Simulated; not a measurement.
# B15P16, r2SCAN: a self-consistent calculation at fixed positions

Program: an electronic-structure code (development build), plane waves with its own PAW datasets. The cell is a crystal's, with a point defect. It was generated, and needn't be a real material.

## Input

Lengths are in Å, energies in eV and positions fractional. Keys for the starting density, mixing and convergence are left out.

```yaml
crystal:
  lattice:
    - [-4.54496606, 4.54496606, 4.54496606]
    - [4.54496606, -4.54496606, 4.54496606]
    - [4.54496606, 4.54496606, -4.54496606]
  atoms:
    - { symbol: B, position: [0.0, 0.25, 0.75] }
    - { symbol: B, position: [0.0, 0.5, 0.5] }
    - { symbol: B, position: [0.0, 0.75, 0.25] }
    - { symbol: B, position: [0.25, 0.0, 0.75] }
    - { symbol: B, position: [0.25, 0.25, 0.5] }
    - { symbol: B, position: [0.25, 0.5, 0.25] }
    - { symbol: B, position: [0.25, 0.75, 0.0] }
    - { symbol: B, position: [0.5, 0.0, 0.5] }
    - { symbol: B, position: [0.5, 0.25, 0.25] }
    - { symbol: B, position: [0.5, 0.5, 0.0] }
    - { symbol: B, position: [0.5, 0.75, 0.75] }
    - { symbol: B, position: [0.75, 0.0, 0.25] }
    - { symbol: B, position: [0.75, 0.25, 0.0] }
    - { symbol: B, position: [0.75, 0.5, 0.75] }
    - { symbol: B, position: [0.75, 0.75, 0.5] }
    - { symbol: P, position: [0.25, 0.25, 0.25], spin: 0.25 }
    - { symbol: P, position: [0.25, 0.5, 0.0] }
    - { symbol: P, position: [0.25, 0.75, 0.75] }
    - { symbol: P, position: [0.25, 0.0, 0.5] }
    - { symbol: P, position: [0.5, 0.25, 0.0] }
    - { symbol: P, position: [0.5, 0.5, 0.75] }
    - { symbol: P, position: [0.5, 0.75, 0.5] }
    - { symbol: P, position: [0.5, 0.0, 0.25] }
    - { symbol: P, position: [0.75, 0.25, 0.75] }
    - { symbol: P, position: [0.75, 0.5, 0.5] }
    - { symbol: P, position: [0.75, 0.75, 0.25] }
    - { symbol: P, position: [0.75, 0.0, 0.0], spin: 0.25 }
    - { symbol: P, position: [0.0, 0.25, 0.5] }
    - { symbol: P, position: [0.0, 0.5, 0.25] }
    - { symbol: P, position: [0.0, 0.75, 0.0], spin: 0.25 }
    - { symbol: P, position: [0.0, 0.0, 0.75], spin: 0.25 }
kpoints:
  mp_grid: { grid: [3, 3, 3], shift: [0.5, 0.5, 0.5] }
magnetization:
  spin_polarized: true
scf:
  occupations: { method: gaussian, width: 0.0322 }
hamiltonian:
  pseudopotentials: { kind: paw }
  xc: r2scan
basis:
  ecutwfc: 500
total_charge: -2
```

## Result

- Free energy: -14487.4200 eV per cell, -467.3361 eV per atom (its zero depends on the PAW datasets)
- Energy extrapolated to zero smearing: -14487.4192 eV per cell
- Valence electrons: 127
- k-points at the start of the run: 4
- Spin: collinear
- Total spin moment of the cell: about 1.0 μB

Electrons near each atom are the smooth valence density's integral over a sphere (radii in Å: B 1.15, P 1.39). The spheres may overlap, only waves up to 11 Å⁻¹ are summed, and the values aren't ionic charges. The spin moments are the program's own, from other spheres that don't overlap.

| Atom | Electrons | Spin moment, μB |
|---|---|---|
| B 1 | 3.31 | 0.01 |
| B 2 | 3.33 | 0.01 |
| B 3 | 3.31 | 0.01 |
| B 4 | 3.31 | 0.01 |
| B 5 | 3.31 | 0.01 |
| B 6 | 3.31 | 0.01 |
| B 7 | 3.31 | 0.01 |
| B 8 | 3.33 | 0.01 |
| B 9 | 3.31 | 0.01 |
| B 10 | 3.33 | 0.01 |
| B 11 | 3.31 | 0.01 |
| B 12 | 3.31 | 0.01 |
| B 13 | 3.31 | 0.01 |
| B 14 | 3.31 | 0.01 |
| B 15 | 3.31 | 0.01 |
| P 16 | 5.02 | 0.06 |
| P 17 | 5.26 | 0.01 |
| P 18 | 5.26 | 0.01 |
| P 19 | 5.26 | 0.01 |
| P 20 | 5.26 | 0.01 |
| P 21 | 5.26 | 0.01 |
| P 22 | 5.26 | 0.01 |
| P 23 | 5.26 | 0.01 |
| P 24 | 5.26 | 0.01 |
| P 25 | 5.26 | 0.01 |
| P 26 | 5.26 | 0.01 |
| P 27 | 5.02 | 0.06 |
| P 28 | 5.26 | 0.01 |
| P 29 | 5.26 | 0.01 |
| P 30 | 5.02 | 0.06 |
| P 31 | 5.02 | 0.06 |

Long-wave Fourier components of the smooth valence density, as its integral over the cell times exp(-iG·r), in electrons:

| h k l | d, Å | Re | Im |
|---|---|---|---|
| 0 0 1 | 6.428 | -2.35 | 0.00 |
| 0 1 0 | 6.428 | -2.35 | 0.00 |
| 0 1 -1 | 6.428 | -2.35 | 0.00 |
| 1 0 0 | 6.428 | -2.35 | 0.00 |
| 1 0 -1 | 6.428 | -2.35 | 0.00 |
| 1 -1 0 | 6.428 | -2.35 | 0.00 |
| 1 1 -1 | 4.545 | -2.06 | 0.00 |
| 1 -1 1 | 4.545 | -2.06 | 0.00 |
| 1 -1 -1 | 4.545 | -2.06 | 0.00 |
| 0 1 1 | 3.711 | -1.70 | 0.12 |
| 0 1 -2 | 3.711 | -1.70 | 0.12 |
| 0 2 -1 | 3.711 | -1.70 | -0.12 |
| 1 0 1 | 3.711 | -1.70 | 0.12 |
| 1 0 -2 | 3.711 | -1.70 | 0.12 |

This state isn't known to be the ground state.
